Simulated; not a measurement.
# Rb2F8Au2, a composed functional: a self-consistent calculation at fixed positions

Program: an electronic-structure code (development build), plane waves with its own PAW datasets. The cell is a known structure type with other elements put in, at an estimated volume, with no exact symmetry. It was generated, and needn't be a real material.

## Input

Lengths are in Å, energies in eV and positions fractional. Keys for the starting density, mixing and convergence are left out.

```yaml
crystal:
  lattice:
    - [-0.17658147, 5.92934871, 0.00467364]
    - [6.07857733, -0.17658147, 0.11904451]
    - [2.83686526, 2.87190354, -5.72227122]
  atoms:
    - { symbol: Rb, position: [0.250938, 0.263124, 0.486673] }
    - { symbol: Rb, position: [0.742151, 0.742078, 0.519146] }
    - { symbol: F, position: [0.768905, 0.286566, 0.749813] }
    - { symbol: F, position: [0.275554, 0.484816, 0.761486] }
    - { symbol: F, position: [0.383082, 0.901543, 0.811552] }
    - { symbol: F, position: [0.972883, 0.777145, 0.797317] }
    - { symbol: F, position: [0.705986, 0.550755, 0.24197] }
    - { symbol: F, position: [0.203802, 0.746079, 0.236367] }
    - { symbol: F, position: [0.068977, 0.22669, 0.204049] }
    - { symbol: F, position: [0.543335, 0.020337, 0.238202] }
    - { symbol: Au, position: [0.478982, 0.99955, 0.040134] }
    - { symbol: Au, position: [0.023719, 0.506678, 0.972417] }
kpoints:
  mp_grid: { grid: [4, 4, 3], shift: [0.5, 0.5, 0.0] }
magnetization:
  spin_polarized: false
scf:
  occupations: { method: gaussian, width: 0.0139 }
  lower_state_search: "off"
hamiltonian:
  pseudopotentials: { kind: paw }
  xc: { exchange: rpbe, correlation: lda }
basis:
  ecutwfc: 420
```

## Result

- Free energy: -39697.6592 eV per cell, -3308.1383 eV per atom (its zero depends on the PAW datasets)
- Energy extrapolated to zero smearing: -39697.6592 eV per cell
- Valence electrons: 112
- k-points at the start of the run: 24
- Spin: not polarised

Electrons near each atom are the smooth valence density's integral over a sphere (radii in Å: Rb 1.40, F 0.96, Au 1.40). The spheres may overlap, only waves up to 11 Å⁻¹ are summed, and the values aren't ionic charges.

| Atom | Electrons |
|---|---|
| Rb 1 | 7.51 |
| Rb 2 | 7.52 |
| F 3 | 6.68 |
| F 4 | 6.95 |
| F 5 | 6.69 |
| F 6 | 6.85 |
| F 7 | 6.68 |
| F 8 | 6.81 |
| F 9 | 6.73 |
| F 10 | 7.07 |
| Au 11 | 19.06 |
| Au 12 | 18.93 |

Long-wave Fourier components of the smooth valence density, as its integral over the cell times exp(-iG·r), in electrons:

| h k l | d, Å | Re | Im |
|---|---|---|---|
| 0 0 1 | 5.781 | 25.9 | -1.43 |
| 0 1 0 | 5.462 | -1.40 | 5.24 |
| 0 1 1 | 5.287 | 0.32 | -6.68 |
| 1 0 0 | 5.278 | 0.65 | -8.47 |
| 1 0 1 | 5.264 | 2.51 | 1.36 |
| 1 -1 0 | 4.368 | -31.1 | -1.89 |
| 1 1 1 | 4.118 | -29.5 | 6.75 |
| 1 -1 1 | 3.529 | -37.1 | -2.86 |
| 1 -1 -1 | 3.442 | -35.4 | 0.86 |
| 1 1 0 | 3.401 | -31.8 | -2.93 |
| 0 1 -1 | 3.313 | 4.52 | 10.1 |
| 1 1 2 | 3.309 | -39.8 | 4.87 |
| 1 0 -1 | 3.235 | 0.74 | -12.4 |
| 1 0 2 | 3.225 | 3.30 | 6.91 |

This state isn't known to be the ground state.
